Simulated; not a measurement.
# Cu2Li2O4, a composed functional: a self-consistent calculation at fixed positions

Program: an electronic-structure code (development build), plane waves with its own PAW datasets. The cell is a known structure type with other elements put in, then strained and with its atoms displaced. It was generated, and needn't be a real material.

## Input

Lengths are in Å, energies in eV and positions fractional. Keys for the starting density, mixing and convergence are left out.

```yaml
crystal:
  lattice:
    - [1.367178, 2.485714, 0.042426]
    - [-1.284179, 2.437794, 0.037926]
    - [0.017784, 0.183308, 11.341005]
  atoms:
    - { symbol: Cu, position: [0.460225, 0.291542, 0.247257] }
    - { symbol: Cu, position: [0.608099, 0.655255, 0.751709] }
    - { symbol: Li, position: [0.961467, 0.997211, 0.008565] }
    - { symbol: Li, position: [0.993027, 0.864273, 0.498374] }
    - { symbol: O, position: [0.31781, 0.438462, 0.072629] }
    - { symbol: O, position: [0.688528, 0.558718, 0.58944] }
    - { symbol: O, position: [0.302283, 0.342576, 0.418542] }
    - { symbol: O, position: [0.680677, 0.654954, 0.93095] }
kpoints:
  mp_grid: { grid: [7, 8, 2], shift: [0.0, 0.5, 0.5] }
magnetization:
  spin_polarized: false
scf:
  occupations: { method: fermi_dirac }
  lower_state_search: "off"
hamiltonian:
  pseudopotentials: { kind: paw }
  xc: { exchange: b88, correlation: lyp }
basis:
  ecutwfc: 420
```

## Result

- Free energy: -15947.2777 eV per cell, -1993.4097 eV per atom (its zero depends on the PAW datasets)
- Energy extrapolated to zero smearing: -15947.1291 eV per cell
- Valence electrons: 68
- k-points at the start of the run: 56
- Spin: not polarised

Electrons near each atom are the smooth valence density's integral over a sphere (radii in Å: Cu 1.40, Li 1.40, O 0.95). The spheres may overlap, only waves up to 11 Å⁻¹ are summed, and the values aren't ionic charges.

| Atom | Electrons |
|---|---|
| Cu 1 | 18.49 |
| Cu 2 | 18.65 |
| Li 3 | 7.26 |
| Li 4 | 6.02 |
| O 5 | 5.56 |
| O 6 | 5.50 |
| O 7 | 5.52 |
| O 8 | 5.47 |

Long-wave Fourier components of the smooth valence density, as its integral over the cell times exp(-iG·r), in electrons:

| h k l | d, Å | Re | Im |
|---|---|---|---|
| 0 0 1 | 11.336 | 1.02 | -0.05 |
| 0 0 2 | 5.668 | -17.3 | -0.87 |
| 0 0 3 | 3.779 | 1.39 | -0.57 |
| 0 0 4 | 2.834 | 25.4 | 0.58 |
| 1 1 0 | 2.460 | -2.25 | 1.71 |
| 1 1 1 | 2.420 | 33.2 | -0.80 |
| 1 1 -1 | 2.388 | -31.1 | 1.26 |
| 1 0 0 | 2.368 | -24.5 | 5.23 |
| 1 0 1 | 2.326 | -18.1 | 2.70 |
| 1 0 -1 | 2.310 | 16.3 | -1.65 |
| 0 1 0 | 2.300 | -18.0 | -0.54 |
| 1 1 2 | 2.284 | 1.65 | -1.68 |
| 0 0 5 | 2.267 | 3.62 | -1.09 |
| 0 1 1 | 2.260 | -25.8 | -2.48 |

This state isn't known to be the ground state.
